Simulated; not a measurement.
# Ag2Al2S4, a composed functional: a self-consistent calculation at fixed positions

Program: an electronic-structure code (development build), plane waves with its own PAW datasets. The cell is strained, with displaced atoms. It was generated, and needn't be a real material.

## Input

Lengths are in Å, energies in eV and positions fractional. Keys for the starting density, mixing and convergence are left out.

```yaml
crystal:
  lattice:
    - [0.016997, 5.527766, 7.0e-05]
    - [5.530126, 0.016997, 0.075411]
    - [2.705632, 2.772319, -4.881936]
  atoms:
    - { symbol: Ag, position: [0.99608, 0.018485, 0.992851] }
    - { symbol: Ag, position: [0.743712, 0.263922, 0.50175] }
    - { symbol: Al, position: [0.497496, 0.483805, 0.000844] }
    - { symbol: Al, position: [0.244546, 0.752406, 0.492041] }
    - { symbol: S, position: [0.379548, 0.408082, 0.755897] }
    - { symbol: S, position: [0.558383, 0.12903, 0.259255] }
    - { symbol: S, position: [0.897476, 0.820348, 0.724784] }
    - { symbol: S, position: [0.191917, 0.612756, 0.252768] }
kpoints:
  mp_grid: { grid: [2, 2, 2], shift: [0, 0, 0] }
magnetization:
  spin_polarized: false
scf:
  occupations: { method: fermi_dirac }
hamiltonian:
  pseudopotentials: { kind: paw }
  xc: { exchange: pbe, correlation: pbe, exx: { coeff: 0.352 } }
basis:
  ecutwfc: 420
```

## Result

The hybrid ran on the mesh above. Its free energy and density were then corrected to a 4×4×4 mesh, by adding the change that a PBE run showed between the two meshes.

- Free energy: -19883.1173 eV per cell, -2485.3897 eV per atom (its zero depends on the PAW datasets)
- Valence electrons: 68
- k-points at the start of the run: 8
- Spin: not polarised

Electrons near each atom are the smooth valence density's integral over a sphere (radii in Å: Ag 1.40, Al 1.40, S 1.32). The spheres may overlap, only waves up to 11 Å⁻¹ are summed, and the values aren't ionic charges.

| Atom | Electrons |
|---|---|
| Ag 1 | 18.11 |
| Ag 2 | 18.21 |
| Al 3 | 3.08 |
| Al 4 | 3.19 |
| S 5 | 5.73 |
| S 6 | 5.71 |
| S 7 | 5.68 |
| S 8 | 5.71 |

Long-wave Fourier components of the smooth valence density, as the integral over the cell of the density times exp(-iG·r), in electrons:

| h k l | d, Å | Re | Im |
|---|---|---|---|
| 0 0 1 | 4.918 | -0.89 | 0.77 |
| 0 1 0 | 4.877 | 10.9 | -15.2 |
| 1 0 1 | 4.819 | 12.2 | -11.1 |
| 1 0 0 | 4.819 | 11.7 | 11.9 |
| 0 1 1 | 4.764 | 13.7 | 11.0 |
| 1 1 1 | 3.921 | -0.05 | -0.17 |
| 1 -1 0 | 3.897 | 0.30 | -0.89 |
| 1 1 0 | 3.095 | 26.9 | 9.13 |
| 1 -1 1 | 3.084 | 27.4 | 14.4 |
| 1 1 2 | 3.037 | 26.8 | -11.0 |
| 1 -1 -1 | 3.026 | 25.2 | -6.64 |
| 0 1 -1 | 2.855 | 13.4 | 10.3 |
| 1 0 2 | 2.820 | 13.5 | 13.9 |
| 1 0 -1 | 2.820 | 13.3 | -13.9 |

This state isn't known to be the ground state.
